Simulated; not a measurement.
# NdO3Al, a composed functional: a self-consistent calculation at fixed positions

Program: an electronic-structure code (development build), plane waves with its own PAW datasets. The cell is a known structure type with other elements put in, at an estimated volume. It was generated, and needn't be a real material.

## Input

Lengths are in Å, energies in eV and positions fractional. Keys for the starting density, mixing and convergence are left out.

```yaml
crystal:
  lattice:
    - [3.73935986, 0.0, 0.0]
    - [0.0, 3.73935986, 0.0]
    - [0.0, 0.0, 3.73935986]
  atoms:
    - { symbol: Nd, position: [0.5, 0.5, 0.5] }
    - { symbol: O, position: [0.5, 0.0, 0.0] }
    - { symbol: O, position: [0.0, 0.5, 0.0] }
    - { symbol: O, position: [0.0, 0.0, 0.5] }
    - { symbol: Al, position: [0.0, 0.0, 0.0] }
kpoints:
  mp_grid: { grid: [3, 3, 3], shift: [0, 0, 0] }
magnetization:
  spin_polarized: false
scf:
  occupations: { method: cold, width: 0.2511 }
hamiltonian:
  pseudopotentials: { kind: paw }
  xc: { exchange: pbe, correlation: pbe, exx: { coeff: 0.155 } }
basis:
  ecutwfc: 420
```

## Result

The hybrid ran on the mesh above. Its free energy and density were then corrected to a 5×5×5 mesh, by adding the change that a PBE run showed between the two meshes.

- Free energy: -9577.2777 eV per cell, -1915.4555 eV per atom (its zero depends on the PAW datasets)
- Valence electrons: 35
- Spin: not polarised

Electrons near each atom are the smooth valence density's integral over a sphere (radii in Å: Nd 1.40, O 0.95, Al 1.40). The spheres may overlap, only waves up to 11 Å⁻¹ are summed, and the values aren't ionic charges.

| Atom | Electrons |
|---|---|
| Nd 1 | 11.38 |
| O 2 | 5.84 |
| O 3 | 5.84 |
| O 4 | 5.84 |
| Al 5 | 4.37 |

Long-wave Fourier components of the smooth valence density, as the integral over the cell of the density times exp(-iG·r), in electrons:

| h k l | d, Å | Re | Im |
|---|---|---|---|
| 0 0 1 | 3.739 | -2.16 | 0.00 |
| 0 1 0 | 3.739 | -2.16 | 0.00 |
| 1 0 0 | 3.739 | -2.16 | 0.00 |
| 0 1 1 | 2.644 | 1.55 | 0.00 |
| 0 1 -1 | 2.644 | 1.54 | 0.00 |
| 1 0 1 | 2.644 | 1.54 | 0.00 |
| 1 0 -1 | 2.644 | 1.54 | 0.00 |
| 1 1 0 | 2.644 | 1.55 | 0.00 |
| 1 -1 0 | 2.644 | 1.54 | 0.00 |
| 1 1 1 | 2.159 | -14.0 | 0.00 |
| 1 1 -1 | 2.159 | -14.0 | 0.00 |
| 1 -1 1 | 2.159 | -14.1 | 0.00 |
| 1 -1 -1 | 2.159 | -14.0 | 0.00 |
| 0 0 2 | 1.870 | 10.7 | 0.00 |

A later search on this cell and these settings reached a state 69 meV per atom lower, so the state above isn't the ground state. Spin polarisation was switched off, and a magnetic state may lie much lower.
